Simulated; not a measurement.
# Cu2Cl2Ba2, a composed functional: a self-consistent calculation at fixed positions

Program: an electronic-structure code (development build), plane waves with its own PAW datasets. The cell is a known structure type with other elements put in, at an estimated volume. It was generated, and needn't be a real material.

## Input

Lengths are in Å, energies in eV and positions fractional. Keys for the starting density, mixing and convergence are left out.

```yaml
crystal:
  lattice:
    - [2.338656, 4.050666, 0.0]
    - [-2.338656, 4.050666, 0.0]
    - [0.0, 0.0, 8.874031]
  atoms:
    - { symbol: Cu, position: [0.0, 0.0, 0.0] }
    - { symbol: Cu, position: [0.0, 0.0, 0.5] }
    - { symbol: Cl, position: [0.3333, 0.3334, 0.75] }
    - { symbol: Cl, position: [0.6666, 0.6667, 0.25] }
    - { symbol: Ba, position: [0.3333, 0.3334, 0.25] }
    - { symbol: Ba, position: [0.6666, 0.6667, 0.75] }
kpoints:
  mp_grid: { grid: [3, 3, 1], shift: [0, 0, 0] }
magnetization:
  spin_polarized: false
scf:
  occupations: { method: fermi_dirac }
hamiltonian:
  pseudopotentials: { kind: paw }
  xc: { exchange: pbe, correlation: pbe, exx: { coeff: 0.447 } }
basis:
  ecutwfc: 420
```

## Result

The hybrid ran on the mesh above. Its free energy and density were then corrected to a 5×5×2 mesh, by adding the change that a PBE run showed between the two meshes.

- Free energy: -27326.6716 eV per cell, -4554.4453 eV per atom (its zero depends on the PAW datasets)
- Valence electrons: 72
- k-points at the start of the run: 4
- Spin: not polarised

Electrons near each atom are the smooth valence density's integral over a sphere (radii in Å: Cu 1.40, Cl 1.28, Ba 1.40). The spheres may overlap, only waves up to 11 Å⁻¹ are summed, and the values aren't ionic charges.

| Atom | Electrons |
|---|---|
| Cu 1 | 18.25 |
| Cu 2 | 18.25 |
| Cl 3 | 6.42 |
| Cl 4 | 6.42 |
| Ba 5 | 7.42 |
| Ba 6 | 7.42 |

Long-wave Fourier components of the smooth valence density, as its integral over the cell times exp(-iG·r), in electrons:

| h k l | d, Å | Re | Im |
|---|---|---|---|
| 0 0 2 | 4.437 | 11.6 | 0.00 |
| 0 1 0 | 4.051 | 22.7 | 0.00 |
| 1 0 0 | 4.051 | 22.7 | 0.00 |
| 1 1 0 | 4.051 | 22.7 | 0.00 |
| 0 1 1 | 3.685 | -0.28 | 0.00 |
| 0 1 -1 | 3.685 | 0.28 | 0.00 |
| 1 0 1 | 3.685 | -0.28 | 0.00 |
| 1 0 -1 | 3.685 | 0.28 | 0.00 |
| 1 1 1 | 3.685 | 0.28 | 0.00 |
| 1 1 -1 | 3.685 | -0.28 | 0.00 |
| 0 1 2 | 2.991 | 36.4 | 0.00 |
| 0 1 -2 | 2.991 | 36.4 | 0.00 |
| 1 0 2 | 2.991 | 36.4 | 0.00 |
| 1 0 -2 | 2.991 | 36.4 | 0.00 |

This state isn't known to be the ground state.
